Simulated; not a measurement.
# Ir6As4Yb, a composed functional: a self-consistent calculation at fixed positions

Program: an electronic-structure code (development build), plane waves with its own PAW datasets. The cell is a known structure type with other elements put in, at an estimated volume. It was generated, and needn't be a real material.

## Input

Lengths are in Å, energies in eV and positions fractional. Keys for the starting density, mixing and convergence are left out.

```yaml
crystal:
  lattice:
    - [7.356661, 0.0, 0.0]
    - [-3.67833, 6.371056, 0.0]
    - [0.0, 0.0, 3.832487]
  atoms:
    - { symbol: Ir, position: [0.1996, 0.8004, 0.5] }
    - { symbol: Ir, position: [0.6008, 0.8004, 0.5] }
    - { symbol: Ir, position: [0.1996, 0.3992, 0.5] }
    - { symbol: As, position: [0.8119, 0.1881, 0.5] }
    - { symbol: As, position: [0.3762, 0.1881, 0.5] }
    - { symbol: As, position: [0.8119, 0.6238, 0.5] }
    - { symbol: As, position: [0.3333, 0.6667, 0.0] }
    - { symbol: Yb, position: [0.0, 0.0, 0.0] }
    - { symbol: Ir, position: [0.5345, 0.4655, 0.0] }
    - { symbol: Ir, position: [0.931, 0.4655, 0.0] }
    - { symbol: Ir, position: [0.5345, 0.069, 0.0] }
kpoints:
  mp_grid: { grid: [3, 3, 5], shift: [0.0, 0.0, 0.0] }
magnetization:
  spin_polarized: false
scf:
  occupations: { method: methfessel_paxton, width: 0.0559 }
  lower_state_search: "off"
hamiltonian:
  pseudopotentials: { kind: paw }
  xc: { exchange: b88, correlation: pbe }
basis:
  ecutwfc: 420
```

## Result

- Free energy: -105147.8127 eV per cell, -9558.8921 eV per atom (its zero depends on the PAW datasets)
- Energy extrapolated to zero smearing: -105147.8106 eV per cell
- Valence electrons: 186
- k-points at the start of the run: 12
- Spin: not polarised

Electrons near each atom are the smooth valence density's integral over a sphere (radii in Å: Ir 1.40, As 1.40, Yb 1.40). The spheres may overlap, only waves up to 11 Å⁻¹ are summed, and the values aren't ionic charges.

| Atom | Electrons |
|---|---|
| Ir 1 | 16.13 |
| Ir 2 | 16.13 |
| Ir 3 | 16.13 |
| As 4 | 14.47 |
| As 5 | 14.47 |
| As 6 | 14.47 |
| As 7 | 14.69 |
| Yb 8 | 22.08 |
| Ir 9 | 16.04 |
| Ir 10 | 16.04 |
| Ir 11 | 16.04 |

Long-wave Fourier components of the smooth valence density, as its integral over the cell times exp(-iG·r), in electrons:

| h k l | d, Å | Re | Im |
|---|---|---|---|
| 0 1 0 | 6.371 | -2.83 | 3.03 |
| 1 0 0 | 6.371 | -2.83 | -3.03 |
| 1 -1 0 | 6.371 | -2.83 | 3.02 |
| 0 0 1 | 3.833 | -4.39 | 0.00 |
| 1 1 0 | 3.678 | 5.65 | 0.00 |
| 1 -2 0 | 3.678 | 5.65 | 0.01 |
| 2 -1 0 | 3.678 | 5.65 | 0.01 |
| 0 1 1 | 3.284 | 2.12 | -2.02 |
| 0 1 -1 | 3.284 | 2.12 | -2.02 |
| 1 0 1 | 3.284 | 2.12 | 2.02 |
| 1 0 -1 | 3.284 | 2.12 | 2.02 |
| 1 -1 1 | 3.284 | 2.11 | -2.02 |
| 1 -1 -1 | 3.284 | 2.11 | -2.02 |
| 0 2 0 | 3.186 | 9.21 | -10.5 |

This state isn't known to be the ground state.
